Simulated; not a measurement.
# Ge2O10Na2Nb2, r2SCAN: a self-consistent calculation at fixed positions

Program: an electronic-structure code (development build), plane waves with its own PAW datasets. The cell is a slab in vacuum. It was generated, and needn't be a real material.

## Input

Lengths are in Å, energies in eV and positions fractional. Keys for the starting density, mixing and convergence are left out.

```yaml
crystal:
  lattice:
    - [5.810411, 0.0, 0.0]
    - [-1.653498, 5.492747, 0.0]
    - [0.0, 0.0, 22.99524417]
  atoms:
    - { symbol: Ge, position: [0.508829, 0.874699, 0.4794811] }
    - { symbol: Ge, position: [0.111697, 0.746083, 0.62809336] }
    - { symbol: O, position: [0.559768, 0.151805, 0.52213131] }
    - { symbol: O, position: [0.249512, 0.833454, 0.43632978] }
    - { symbol: O, position: [0.052872, 0.46574, 0.58607328] }
    - { symbol: O, position: [0.927486, 0.340777, 0.36964165] }
    - { symbol: Na, position: [0.760576, 0.096748, 0.62897218] }
    - { symbol: Na, position: [0.861266, 0.505888, 0.4781367] }
    - { symbol: O, position: [0.47909, 0.351912, 0.63035835] }
    - { symbol: O, position: [0.139264, 0.262642, 0.48079684] }
    - { symbol: Nb, position: [0.314202, 0.301371, 0.55583127] }
    - { symbol: Nb, position: [0.085413, 0.081716, 0.40368067] }
    - { symbol: O, position: [0.76491, 0.884659, 0.43498724] }
    - { symbol: O, position: [0.510928, 0.647464, 0.52886582] }
    - { symbol: O, position: [0.407541, 0.293413, 0.37842985] }
    - { symbol: O, position: [0.11389, 0.99239, 0.58183625] }
kpoints:
  mp_grid: { grid: [3, 4, 1], shift: [0.5, 0.5, 0.0] }
magnetization:
  spin_polarized: false
scf:
  occupations: { method: cold, width: 0.2756 }
  lower_state_search: "off"
hamiltonian:
  pseudopotentials: { kind: paw }
  xc: r2scan
efield:
  axis: 3
  dipole_correction: true
basis:
  ecutwfc: 500
```

## Result

- Free energy: -26396.2967 eV per cell, -1649.7685 eV per atom (its zero depends on the PAW datasets)
- Energy extrapolated to zero smearing: -26396.3511 eV per cell
- Valence electrons: 132
- k-points at the start of the run: 6
- Spin: not polarised

Electrons near each atom are the smooth valence density's integral over a sphere (radii in Å: Ge 1.40, O 0.95, Na 1.40, Nb 1.40). The spheres may overlap, only waves up to 11 Å⁻¹ are summed, and the values aren't ionic charges.

| Atom | Electrons |
|---|---|
| Ge 1 | 14.66 |
| Ge 2 | 13.44 |
| O 3 | 5.76 |
| O 4 | 5.74 |
| O 5 | 5.71 |
| O 6 | 5.36 |
| Na 7 | 8.18 |
| Na 8 | 8.23 |
| O 9 | 5.58 |
| O 10 | 5.71 |
| Nb 11 | 11.82 |
| Nb 12 | 11.37 |
| O 13 | 5.76 |
| O 14 | 5.79 |
| O 15 | 5.40 |
| O 16 | 5.82 |

Long-wave Fourier components of the smooth valence density, as its integral over the cell times exp(-iG·r), in electrons:

| h k l | d, Å | Re | Im |
|---|---|---|---|
| 0 0 1 | 22.995 | -112 | 8.88 |
| 0 0 2 | 11.498 | 64.5 | -11.0 |
| 0 0 3 | 7.665 | -13.3 | 4.46 |
| 0 0 4 | 5.749 | -17.7 | 6.55 |
| 1 0 0 | 5.564 | 4.95 | -16.4 |
| 0 1 0 | 5.493 | 10.5 | -11.0 |
| 1 0 1 | 5.408 | 2.31 | 13.4 |
| 1 0 -1 | 5.408 | -4.43 | 14.2 |
| 0 1 1 | 5.343 | -13.9 | 4.21 |
| 0 1 -1 | 5.343 | -4.68 | 11.6 |
| 1 0 2 | 5.008 | -14.5 | -5.73 |
| 1 0 -2 | 5.008 | -2.48 | -8.21 |
| 0 1 2 | 4.956 | 9.62 | 7.40 |
| 0 1 -2 | 4.956 | 2.18 | -8.14 |

This state isn't known to be the ground state.
